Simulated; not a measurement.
# PbPd, a composed functional: a self-consistent calculation at fixed positions

Program: an electronic-structure code (development build), plane waves with its own PAW datasets. The cell is a known structure type with other elements put in, at an estimated volume. It was generated, and needn't be a real material.

## Input

Lengths are in Å, energies in eV and positions fractional. Keys for the starting density, mixing and convergence are left out.

```yaml
crystal:
  lattice:
    - [3.122881, 0.0, 0.0]
    - [0.0, 3.122881, 0.0]
    - [0.0, 0.0, 3.820524]
  atoms:
    - { symbol: Pb, position: [0.0, 0.0, 0.0] }
    - { symbol: Pd, position: [0.5, 0.5, 0.5] }
kpoints:
  mp_grid: { grid: [6, 6, 5], shift: [0.5, 0.5, 0.5] }
magnetization:
  spin_polarized: false
scf:
  occupations: { method: fermi_dirac }
  lower_state_search: "off"
hamiltonian:
  pseudopotentials: { kind: paw }
  xc: { exchange: r2scan, correlation: pbe }
basis:
  ecutwfc: 500
```

## Result

- Free energy: -18904.6618 eV per cell, -9452.3309 eV per atom (its zero depends on the PAW datasets)
- Energy extrapolated to zero smearing: -18904.6530 eV per cell
- Valence electrons: 32
- k-points at the start of the run: 18
- Spin: not polarised

Electrons near each atom are the smooth valence density's integral over a sphere (radii in Å: Pb 1.40, Pd 1.40). The spheres may overlap, only waves up to 11 Å⁻¹ are summed, and the values aren't ionic charges.

| Atom | Electrons |
|---|---|
| Pb 1 | 12.17 |
| Pd 2 | 17.35 |

Long-wave Fourier components of the smooth valence density, as the integral over the cell of the density times exp(-iG·r), in electrons:

| h k l | d, Å | Re | Im |
|---|---|---|---|
| 0 0 1 | 3.821 | -4.46 | 0.00 |
| 0 1 0 | 3.123 | -4.28 | 0.00 |
| 1 0 0 | 3.123 | -4.28 | 0.00 |
| 0 1 1 | 2.418 | 15.3 | 0.00 |
| 0 1 -1 | 2.418 | 15.3 | 0.00 |
| 1 0 1 | 2.418 | 15.3 | 0.00 |
| 1 0 -1 | 2.418 | 15.3 | 0.00 |
| 1 1 0 | 2.208 | 13.6 | 0.00 |
| 1 -1 0 | 2.208 | 13.6 | 0.00 |
| 1 1 1 | 1.912 | -2.98 | 0.00 |
| 1 1 -1 | 1.912 | -2.98 | 0.00 |
| 1 -1 1 | 1.912 | -2.98 | 0.00 |
| 1 -1 -1 | 1.912 | -2.98 | 0.00 |
| 0 0 2 | 1.910 | 10.8 | 0.00 |

This state isn't known to be the ground state.
